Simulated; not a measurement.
# Ru2CuBr4Be2, PBE: a self-consistent calculation at fixed positions

Program: an electronic-structure code (development build), plane waves with its own PAW datasets. The cell is a stack of two films. It was generated, and needn't be a real material.

## Input

Lengths are in Å, energies in eV and positions fractional. Keys for the starting density, mixing and convergence are left out.

```yaml
crystal:
  lattice:
    - [5.656139, -0.007343, -0.008789]
    - [-0.007066, 5.636658, 0.052072]
    - [-0.010785, 0.066398, 7.049615]
  atoms:
    - { symbol: Ru, position: [0.39665, 0.736393, 0.055198] }
    - { symbol: Ru, position: [0.34955, 0.149766, 0.067825] }
    - { symbol: Cu, position: [0.069527, 0.431372, 0.163994] }
    - { symbol: Br, position: [0.154275, 0.321287, 0.71759] }
    - { symbol: Br, position: [0.164703, 0.896645, 0.427989] }
    - { symbol: Br, position: [0.668451, 0.310296, 0.422865] }
    - { symbol: Br, position: [0.623572, 0.890379, 0.751235] }
    - { symbol: Be, position: [0.448872, 0.06701, 0.589179] }
    - { symbol: Be, position: [0.952242, 0.096998, 0.554312] }
kpoints:
  mp_grid: { grid: [3, 3, 3], shift: [0.0, 0.0, 0.5] }
magnetization:
  spin_polarized: false
scf:
  occupations: { method: fermi_dirac }
  lower_state_search: "off"
hamiltonian:
  pseudopotentials: { kind: paw }
  xc: pbe
basis:
  ecutwfc: 420
```

## Result

- Free energy: -29695.0483 eV per cell, -3299.4498 eV per atom (its zero depends on the PAW datasets)
- Energy extrapolated to zero smearing: -29694.9025 eV per cell
- Valence electrons: 83
- k-points at the start of the run: 14
- Spin: not polarised

Electrons near each atom are the smooth valence density's integral over a sphere (radii in Å: Ru 1.40, Cu 1.40, Br 1.40, Be 1.31). The spheres may overlap, only waves up to 11 Å⁻¹ are summed, and the values aren't ionic charges.

| Atom | Electrons |
|---|---|
| Ru 1 | 14.94 |
| Ru 2 | 14.95 |
| Cu 3 | 18.33 |
| Br 4 | 6.18 |
| Br 5 | 6.30 |
| Br 6 | 6.15 |
| Br 7 | 6.33 |
| Be 8 | 2.73 |
| Be 9 | 2.60 |

Long-wave Fourier components of the smooth valence density, as its integral over the cell times exp(-iG·r), in electrons:

| h k l | d, Å | Re | Im |
|---|---|---|---|
| 0 0 1 | 7.049 | 21.7 | -18.6 |
| 1 0 0 | 5.656 | -3.75 | -27.5 |
| 0 1 0 | 5.636 | -2.50 | -9.23 |
| 0 1 1 | 4.442 | -10.1 | 13.9 |
| 1 0 -1 | 4.418 | 3.17 | -11.8 |
| 1 0 1 | 4.405 | -21.1 | -26.5 |
| 0 1 -1 | 4.362 | 0.16 | -9.74 |
| 1 -1 0 | 3.997 | -14.7 | 11.6 |
| 1 1 0 | 3.987 | -20.3 | -10.2 |
| 0 0 2 | 3.524 | 6.68 | -25.9 |
| 1 -1 -1 | 3.500 | -5.29 | -1.24 |
| 1 1 1 | 3.487 | -19.2 | -1.47 |
| 1 -1 1 | 3.454 | -5.75 | 21.5 |
| 1 1 -1 | 3.454 | -13.6 | -11.6 |

This state isn't known to be the ground state.
